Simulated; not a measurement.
# Se8Sr3Ge2Dy, a composed functional +U: a self-consistent calculation at fixed positions

Program: an electronic-structure code (development build), plane waves with its own PAW datasets. The cell is a crystal's, with a point defect. It was generated, and needn't be a real material.

## Input

Lengths are in Å, energies in eV and positions fractional. Keys for the starting density, mixing and convergence are left out.

```yaml
crystal:
  lattice:
    - [-10.279682, 0.027613, 0.026947]
    - [0.004445, -5.273187, 3.635992]
    - [-0.023864, 5.285451, 3.653439]
  atoms:
    - { symbol: Se, position: [0.437672, 0.145089, 0.581156] }
    - { symbol: Se, position: [0.559762, 0.559565, 0.131646] }
    - { symbol: Se, position: [0.057631, 0.136515, 0.56475] }
    - { symbol: Se, position: [0.942693, 0.584264, 0.152696] }
    - { symbol: Sr, position: [0.74061, 0.359802, 0.735682] }
    - { symbol: Sr, position: [0.254752, 0.737816, 0.351765] }
    - { symbol: Se, position: [0.746136, 0.840779, 0.697903] }
    - { symbol: Se, position: [0.248013, 0.699709, 0.835484] }
    - { symbol: Ge, position: [0.74283, 0.755479, 0.289106] }
    - { symbol: Ge, position: [0.255155, 0.325462, 0.764018] }
    - { symbol: Se, position: [0.739582, 0.127423, 0.241079] }
    - { symbol: Se, position: [0.246508, 0.253686, 0.096908] }
    - { symbol: Dy, position: [0.998365, 0.003992, 0.990688] }
    - { symbol: Sr, position: [0.505231, 0.003942, 0.004504] }
kpoints:
  mp_grid: { grid: [2, 3, 3], shift: [0.0, 0.5, 0.5] }
magnetization:
  spin_polarized: false
scf:
  occupations: { method: fermi_dirac }
hamiltonian:
  pseudopotentials: { kind: paw }
  xc: { exchange: { rpw86: 0.76, pbe: 0.24 }, correlation: lda }
  hubbard: { projectors: atomic, sites: [{ species: Dy, l: f, u_eff: 3.01 }] }
basis:
  ecutwfc: 420
```

## Result

- Free energy: -74564.5890 eV per cell, -5326.0421 eV per atom (its zero depends on the PAW datasets)
- Energy extrapolated to zero smearing: -74564.5611 eV per cell
- Valence electrons: 206
- k-points at the start of the run: 10
- Spin: not polarised

Electrons near each atom are the smooth valence density's integral over a sphere (radii in Å: Se 1.40, Sr 1.40, Ge 1.40, Dy 1.40). The spheres may overlap, only waves up to 11 Å⁻¹ are summed, and the values aren't ionic charges.

| Atom | Electrons |
|---|---|
| Se 1 | 15.15 |
| Se 2 | 15.16 |
| Se 3 | 15.05 |
| Se 4 | 15.08 |
| Sr 5 | 8.01 |
| Sr 6 | 8.02 |
| Se 7 | 15.12 |
| Se 8 | 15.20 |
| Ge 9 | 13.11 |
| Ge 10 | 13.25 |
| Se 11 | 15.17 |
| Se 12 | 15.23 |
| Dy 13 | 17.84 |
| Sr 14 | 8.07 |

Eigenvalues of the Hubbard occupation matrices (for one spin):

- Dy 13 4f: 0.00 0.01 0.95 0.99 1.00 1.00 1.00

Long-wave Fourier components of the smooth valence density, as its integral over the cell times exp(-iG·r), in electrons:

| h k l | d, Å | Re | Im |
|---|---|---|---|
| 1 0 0 | 10.280 | 7.43 | 0.20 |
| 0 0 1 | 6.008 | 25.3 | -3.65 |
| 0 1 0 | 5.989 | 19.7 | -6.25 |
| 0 1 -1 | 5.279 | -24.2 | -2.30 |
| 1 0 1 | 5.204 | 35.5 | -7.34 |
| 1 1 0 | 5.178 | -14.3 | 10.7 |
| 1 -1 0 | 5.172 | 34.9 | 6.53 |
| 1 0 -1 | 5.170 | -19.7 | -6.03 |
| 2 0 0 | 5.140 | -28.9 | -4.04 |
| 1 -1 1 | 4.706 | 3.28 | 3.81 |
| 1 1 -1 | 4.686 | 16.1 | 1.55 |
| 2 0 1 | 3.920 | 5.90 | -11.9 |
| 2 1 0 | 3.903 | 12.5 | -10.7 |
| 2 -1 0 | 3.898 | 13.7 | 9.53 |

This state isn't known to be the ground state.
